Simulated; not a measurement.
# BeNa4P2, r2SCAN0: a self-consistent calculation at fixed positions

Program: an electronic-structure code (development build), plane waves with its own PAW datasets. The cell is a known structure type with other elements put in, then strained and with its atoms displaced. It was generated, and needn't be a real material.

## Input

Lengths are in Å, energies in eV and positions fractional. Keys for the starting density, mixing and convergence are left out.

```yaml
crystal:
  lattice:
    - [2.643385, 4.864624, 0.009935]
    - [-2.807596, 4.959432, -0.043252]
    - [-2.668648, 1.654288, 8.285963]
  atoms:
    - { symbol: Be, position: [0.010389, 0.021677, 0.996223] }
    - { symbol: Na, position: [0.405019, 0.182005, 0.161913] }
    - { symbol: Na, position: [0.600617, 0.733626, 0.825469] }
    - { symbol: P, position: [0.107744, 0.792717, 0.291815] }
    - { symbol: P, position: [0.899619, 0.198753, 0.73847] }
    - { symbol: Na, position: [0.219741, 0.535726, 0.675268] }
    - { symbol: Na, position: [0.839188, 0.404489, 0.350844] }
kpoints:
  mp_grid: { grid: [3, 3, 1], shift: [0, 0, 0] }
magnetization:
  spin_polarized: false
scf:
  occupations: { method: fermi_dirac }
hamiltonian:
  pseudopotentials: { kind: paw }
  xc: r2scan0
basis:
  ecutwfc: 500
```

## Result

The hybrid ran on the mesh above. Its free energy and density were then corrected to a 4×4×2 mesh, by adding the change that an r2SCAN run showed between the two meshes.

- Free energy: -7565.9276 eV per cell, -1080.8468 eV per atom (its zero depends on the PAW datasets)
- Valence electrons: 48
- k-points at the start of the run: 5
- Spin: not polarised

Electrons near each atom are the smooth valence density's integral over a sphere (radii in Å: Be 1.31, Na 1.40, P 1.39). The spheres may overlap, only waves up to 11 Å⁻¹ are summed, and the values aren't ionic charges.

| Atom | Electrons |
|---|---|
| Be 1 | 1.51 |
| Na 2 | 8.14 |
| Na 3 | 8.17 |
| P 4 | 4.15 |
| P 5 | 4.31 |
| Na 6 | 8.15 |
| Na 7 | 8.15 |

Long-wave Fourier components of the smooth valence density, as its integral over the cell times exp(-iG·r), in electrons:

| h k l | d, Å | Re | Im |
|---|---|---|---|
| 0 0 1 | 8.317 | -0.45 | 1.16 |
| 1 1 0 | 4.823 | -2.77 | -2.87 |
| 0 1 1 | 4.728 | -1.72 | -3.93 |
| 1 0 0 | 4.627 | -0.28 | -0.96 |
| 1 1 1 | 4.559 | -4.97 | 1.78 |
| 0 1 0 | 4.539 | -8.16 | -2.07 |
| 1 0 -1 | 4.375 | -9.05 | 1.53 |
| 0 0 2 | 4.158 | -19.3 | 1.71 |
| 1 1 -1 | 3.870 | -4.87 | -2.45 |
| 0 1 2 | 3.783 | -3.79 | -3.71 |
| 1 0 1 | 3.777 | -7.78 | -2.07 |
| 0 1 -1 | 3.509 | 19.9 | 5.34 |
| 1 1 2 | 3.488 | 21.2 | 3.22 |
| 1 0 -2 | 3.397 | 18.3 | -2.24 |

This state isn't known to be the ground state.
